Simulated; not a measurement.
# Pd3Sc, PBEsol with spin-orbit coupling: a self-consistent calculation at fixed positions

Program: an electronic-structure code (development build), plane waves with its own PAW datasets. The cell is strained, with displaced atoms. It was generated, and needn't be a real material.

## Input

Lengths are in Å, energies in eV and positions fractional. Keys for the starting density, mixing and convergence are left out.

```yaml
crystal:
  lattice:
    - [4.015018, 0.070331, -0.013933]
    - [0.070331, 4.046335, 0.043784]
    - [-0.013933, 0.043784, 4.027841]
  atoms:
    - { symbol: Pd, position: [0.98781, 0.520769, 0.496237], spin: 1, spin_axis: [-0.00346, 0.01087, 0.99993] }
    - { symbol: Pd, position: [0.505968, 0.005074, 0.491157], spin: 1, spin_axis: [-0.00346, 0.01087, 0.99993] }
    - { symbol: Pd, position: [0.497777, 0.501924, 0.994944], spin: 1, spin_axis: [-0.00346, 0.01087, 0.99993] }
    - { symbol: Sc, position: [0.000627, 0.017591, 0.987228] }
kpoints:
  mp_grid: { grid: [5, 5, 5], shift: [0.0, 0.0, 0.0] }
magnetization:
  noncollinear: true
  spin_orbit: true
scf:
  occupations: { method: fermi_dirac }
hamiltonian:
  pseudopotentials: { kind: paw_fr }
  xc: pbesol
basis:
  ecutwfc: 420
```

## Result

- Free energy: -22840.7859 eV per cell, -5710.1965 eV per atom (its zero depends on the PAW datasets)
- Energy extrapolated to zero smearing: -22840.7412 eV per cell
- Valence electrons: 65
- k-points at the start of the run: 125
- Spin: spinor wavefunctions, with every site's spin moment under 0.01 μB

Electrons near each atom are the smooth valence density's integral over a sphere (radii in Å: Pd 1.40, Sc 1.40). The spheres may overlap, only waves up to 11 Å⁻¹ are summed, and the values aren't ionic charges.

| Atom | Electrons |
|---|---|
| Pd 1 | 17.33 |
| Pd 2 | 17.33 |
| Pd 3 | 17.33 |
| Sc 4 | 9.63 |

Long-wave Fourier components of the smooth valence density, as its integral over the cell times exp(-iG·r), in electrons:

| h k l | d, Å | Re | Im |
|---|---|---|---|
| 0 1 0 | 4.044 | -6.19 | 0.68 |
| 0 0 1 | 4.027 | -6.25 | -0.04 |
| 1 0 0 | 4.013 | -6.27 | 1.37 |
| 1 1 0 | 2.900 | -5.20 | 0.73 |
| 0 1 1 | 2.885 | -5.25 | -1.88 |
| 1 0 -1 | 2.853 | -5.20 | -1.94 |
| 1 0 1 | 2.832 | -5.07 | -0.95 |
| 0 1 -1 | 2.823 | -5.29 | -1.38 |
| 1 -1 0 | 2.800 | -4.87 | -1.28 |
| 1 1 1 | 2.365 | 32.5 | -0.27 |
| 1 1 -1 | 2.342 | 32.0 | -3.06 |
| 1 -1 -1 | 2.321 | 31.7 | 1.17 |
| 1 -1 1 | 2.277 | 30.8 | 3.84 |
| 0 2 0 | 2.022 | 26.2 | -3.49 |

This state isn't known to be the ground state.
